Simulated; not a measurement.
# Ce2Pb6Pd2F4, a composed functional: a self-consistent calculation at fixed positions

Program: an electronic-structure code (development build), plane waves with its own PAW datasets. The cell is a stack of two films. It was generated, and needn't be a real material.

## Input

Lengths are in Å, energies in eV and positions fractional. Keys for the starting density, mixing and convergence are left out.

```yaml
crystal:
  lattice:
    - [4.917463, -0.081142, -0.021442]
    - [0.081142, -5.083186, 0.071054]
    - [-0.057973, -0.19211, 13.828981]
  atoms:
    - { symbol: Ce, position: [0.915008, 0.200889, 0.263504] }
    - { symbol: Ce, position: [0.912319, 0.220641, 0.621294] }
    - { symbol: Pb, position: [0.377029, 0.667796, 0.276675] }
    - { symbol: Pb, position: [0.41154, 0.696875, 0.637396] }
    - { symbol: Pb, position: [0.376097, 0.177725, 0.09039] }
    - { symbol: Pb, position: [0.375242, 0.192988, 0.456612] }
    - { symbol: Pb, position: [0.917874, 0.699459, 0.093051] }
    - { symbol: Pb, position: [0.913535, 0.698764, 0.453873] }
    - { symbol: Pd, position: [0.184963, 0.006905, 0.910191] }
    - { symbol: Pd, position: [0.716476, 0.56999, 0.788938] }
    - { symbol: F, position: [0.522488, 0.343381, 0.926073] }
    - { symbol: F, position: [0.055621, 0.205213, 0.781595] }
    - { symbol: F, position: [0.954427, 0.717105, 0.902985] }
    - { symbol: F, position: [0.343726, 0.842788, 0.797992] }
kpoints:
  mp_grid: { grid: [4, 4, 2], shift: [0.0, 0.0, 0.5] }
magnetization:
  spin_polarized: false
scf:
  occupations: { method: fermi_dirac }
  lower_state_search: "off"
hamiltonian:
  pseudopotentials: { kind: paw }
  xc: { exchange: rpw86, correlation: lda }
basis:
  ecutwfc: 420
```

## Result

- Free energy: -103360.5619 eV per cell, -7382.8973 eV per atom (its zero depends on the PAW datasets)
- Energy extrapolated to zero smearing: -103360.2348 eV per cell
- Valence electrons: 172
- k-points at the start of the run: 16
- Spin: not polarised

Electrons near each atom are the smooth valence density's integral over a sphere (radii in Å: Ce 1.40, Pb 1.40, Pd 1.40, F 0.96). The spheres may overlap, only waves up to 11 Å⁻¹ are summed, and the values aren't ionic charges.

| Atom | Electrons |
|---|---|
| Ce 1 | 9.34 |
| Ce 2 | 9.32 |
| Pb 3 | 12.11 |
| Pb 4 | 12.10 |
| Pb 5 | 12.00 |
| Pb 6 | 12.11 |
| Pb 7 | 11.97 |
| Pb 8 | 12.09 |
| Pd 9 | 17.44 |
| Pd 10 | 17.10 |
| F 11 | 6.63 |
| F 12 | 6.72 |
| F 13 | 6.76 |
| F 14 | 6.74 |

Long-wave Fourier components of the smooth valence density, as its integral over the cell times exp(-iG·r), in electrons:

| h k l | d, Å | Re | Im |
|---|---|---|---|
| 0 0 1 | 13.825 | 11.0 | 18.3 |
| 0 0 2 | 6.912 | -4.84 | 15.5 |
| 0 1 0 | 5.080 | -1.50 | 10.5 |
| 1 0 0 | 4.915 | 5.19 | -13.0 |
| 0 1 1 | 4.812 | 3.10 | -1.95 |
| 0 1 -1 | 4.725 | 15.1 | 2.19 |
| 1 0 -1 | 4.645 | 9.77 | -6.27 |
| 1 0 1 | 4.618 | 0.64 | -5.82 |
| 0 0 3 | 4.608 | -17.1 | -1.31 |
| 0 1 2 | 4.149 | 11.1 | -3.85 |
| 0 1 -2 | 4.040 | 17.8 | -13.8 |
| 1 0 -2 | 4.023 | -1.07 | -14.0 |
| 1 0 2 | 3.989 | 10.3 | -3.89 |
| 1 1 0 | 3.591 | -1.13 | -24.9 |

This state isn't known to be the ground state.
